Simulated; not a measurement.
# F8Rb2As2, revPBE: a self-consistent calculation at fixed positions

Program: an electronic-structure code (development build), plane waves with its own PAW datasets. The cell is a known structure type with other elements put in, then strained and with its atoms displaced. It was generated, and needn't be a real material.

## Input

Lengths are in Å, energies in eV and positions fractional. Keys for the starting density, mixing and convergence are left out.

```yaml
crystal:
  lattice:
    - [6.508445, -0.011051, -0.017688]
    - [-0.008163, 4.739705, -0.103898]
    - [-3.148999, -0.162686, 7.547193]
  atoms:
    - { symbol: F, position: [0.551019, 0.938516, 0.719502] }
    - { symbol: F, position: [0.473235, 0.464074, 0.303707] }
    - { symbol: Rb, position: [0.12516, 0.81692, 0.795812] }
    - { symbol: Rb, position: [0.908744, 0.272105, 0.218544] }
    - { symbol: F, position: [0.509154, 0.339731, 0.866667] }
    - { symbol: F, position: [0.515901, 0.840996, 0.117354] }
    - { symbol: As, position: [0.560235, 0.270288, 0.712555] }
    - { symbol: As, position: [0.458983, 0.8029, 0.300455] }
    - { symbol: F, position: [0.837025, 0.361824, 0.836608] }
    - { symbol: F, position: [0.152689, 0.851418, 0.175698] }
    - { symbol: F, position: [0.199722, 0.282588, 0.58382] }
    - { symbol: F, position: [0.765828, 0.813031, 0.432374] }
kpoints:
  mp_grid: { grid: [3, 4, 3], shift: [0.5, 0.5, 0.5] }
magnetization:
  spin_polarized: false
scf:
  occupations: { method: fermi_dirac }
  lower_state_search: "off"
hamiltonian:
  pseudopotentials: { kind: paw }
  xc: revpbe
basis:
  ecutwfc: 420
```

## Result

- Free energy: -22745.8296 eV per cell, -1895.4858 eV per atom (its zero depends on the PAW datasets)
- Energy extrapolated to zero smearing: -22745.8296 eV per cell
- Valence electrons: 104
- k-points at the start of the run: 18
- Spin: not polarised

Electrons near each atom are the smooth valence density's integral over a sphere (radii in Å: F 0.96, Rb 1.40, As 1.40). The spheres may overlap, only waves up to 11 Å⁻¹ are summed, and the values aren't ionic charges.

| Atom | Electrons |
|---|---|
| F 1 | 6.93 |
| F 2 | 6.88 |
| Rb 3 | 7.46 |
| Rb 4 | 7.46 |
| F 5 | 7.17 |
| F 6 | 6.82 |
| As 7 | 18.04 |
| As 8 | 16.27 |
| F 9 | 6.81 |
| F 10 | 6.75 |
| F 11 | 6.69 |
| F 12 | 6.75 |

Long-wave Fourier components of the smooth valence density, as its integral over the cell times exp(-iG·r), in electrons:

| h k l | d, Å | Re | Im |
|---|---|---|---|
| 0 0 1 | 7.533 | -3.60 | 1.22 |
| 1 0 0 | 5.999 | -29.7 | 2.78 |
| 1 0 -1 | 5.950 | 10.6 | 0.92 |
| 0 1 0 | 4.736 | 4.74 | -0.31 |
| 0 1 -1 | 4.092 | -29.3 | 4.05 |
| 1 0 1 | 3.998 | -2.61 | -0.78 |
| 1 0 -2 | 3.955 | 28.2 | 4.03 |
| 0 1 1 | 3.932 | 27.8 | -3.98 |
| 0 0 2 | 3.767 | -37.6 | 3.46 |
| 1 -1 0 | 3.754 | -9.50 | -0.89 |
| 1 1 -1 | 3.733 | 37.8 | -3.34 |
| 1 1 0 | 3.681 | 7.42 | -5.88 |
| 1 -1 -1 | 3.679 | -39.3 | -4.02 |
| 2 0 -1 | 3.254 | -10.3 | 4.23 |

This state isn't known to be the ground state.
